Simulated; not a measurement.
# O8Zn3Sn2, r2SCAN: a self-consistent calculation at fixed positions

Program: an electronic-structure code (development build), plane waves with its own PAW datasets. The cell is a crystal's, with a point defect. It was generated, and needn't be a real material.

## Input

Lengths are in Å, energies in eV and positions fractional. Keys for the starting density, mixing and convergence are left out.

```yaml
crystal:
  lattice:
    - [5.093033, -0.109953, -0.154826]
    - [-0.196036, 9.354891, 0.095928]
    - [-0.089138, 0.030977, 2.956133]
  atoms:
    - { symbol: O, position: [0.387832, 0.309931, 0.997772] }
    - { symbol: O, position: [0.64228, 0.686883, 0.971997] }
    - { symbol: O, position: [0.874112, 0.19927, 0.985399] }
    - { symbol: O, position: [0.134934, 0.810454, 0.001831] }
    - { symbol: Zn, position: [0.941011, 0.683812, 0.519248] }
    - { symbol: Zn, position: [0.568443, 0.176398, 0.495938] }
    - { symbol: Zn, position: [0.442978, 0.815392, 0.516598] }
    - { symbol: Sn, position: [0.985729, 0.984949, 0.960596] }
    - { symbol: Sn, position: [0.510974, 0.493265, 0.010724] }
    - { symbol: O, position: [0.198843, 0.059876, 0.468323] }
    - { symbol: O, position: [0.79401, 0.953749, 0.509377] }
    - { symbol: O, position: [0.695863, 0.457465, 0.505534] }
    - { symbol: O, position: [0.271459, 0.53904, 0.476484] }
kpoints:
  mp_grid: { grid: [4, 2, 6], shift: [0.5, 0.5, 0.5] }
magnetization:
  spin_polarized: false
scf:
  occupations: { method: fermi_dirac }
  lower_state_search: "off"
hamiltonian:
  pseudopotentials: { kind: paw }
  xc: r2scan
total_charge: -1
basis:
  ecutwfc: 500
```

## Result

- Free energy: -26580.9407 eV per cell, -2044.6877 eV per atom (its zero depends on the PAW datasets)
- Energy extrapolated to zero smearing: -26580.8564 eV per cell
- Valence electrons: 113
- k-points at the start of the run: 24
- Spin: not polarised

Electrons near each atom are the smooth valence density's integral over a sphere (radii in Å: O 0.95, Zn 1.40, Sn 1.40). The spheres may overlap, only waves up to 11 Å⁻¹ are summed, and the values aren't ionic charges.

| Atom | Electrons |
|---|---|
| O 1 | 5.77 |
| O 2 | 5.88 |
| O 3 | 5.59 |
| O 4 | 5.93 |
| Zn 5 | 11.43 |
| Zn 6 | 11.33 |
| Zn 7 | 11.32 |
| Sn 8 | 14.63 |
| Sn 9 | 14.60 |
| O 10 | 5.88 |
| O 11 | 6.18 |
| O 12 | 6.08 |
| O 13 | 5.84 |

Long-wave Fourier components of the smooth valence density, as its integral over the cell times exp(-iG·r), in electrons:

| h k l | d, Å | Re | Im |
|---|---|---|---|
| 0 1 0 | 9.347 | 4.15 | 10.4 |
| 1 0 0 | 5.083 | -8.75 | 6.38 |
| 0 2 0 | 4.674 | 3.37 | -5.33 |
| 1 -1 0 | 4.545 | 17.1 | -10.8 |
| 1 1 0 | 4.389 | 22.9 | 8.82 |
| 1 -2 0 | 3.514 | -1.65 | 4.68 |
| 1 2 0 | 3.371 | 11.3 | -6.86 |
| 0 3 0 | 3.116 | -9.80 | -2.62 |
| 0 0 1 | 2.952 | -9.48 | 3.15 |
| 0 1 1 | 2.830 | -6.33 | -4.88 |
| 0 1 -1 | 2.800 | -1.36 | -8.73 |
| 1 -3 0 | 2.707 | 30.4 | 2.21 |
| 1 0 -1 | 2.622 | 9.03 | -4.06 |
| 1 3 0 | 2.608 | 25.1 | 6.44 |

This state isn't known to be the ground state.
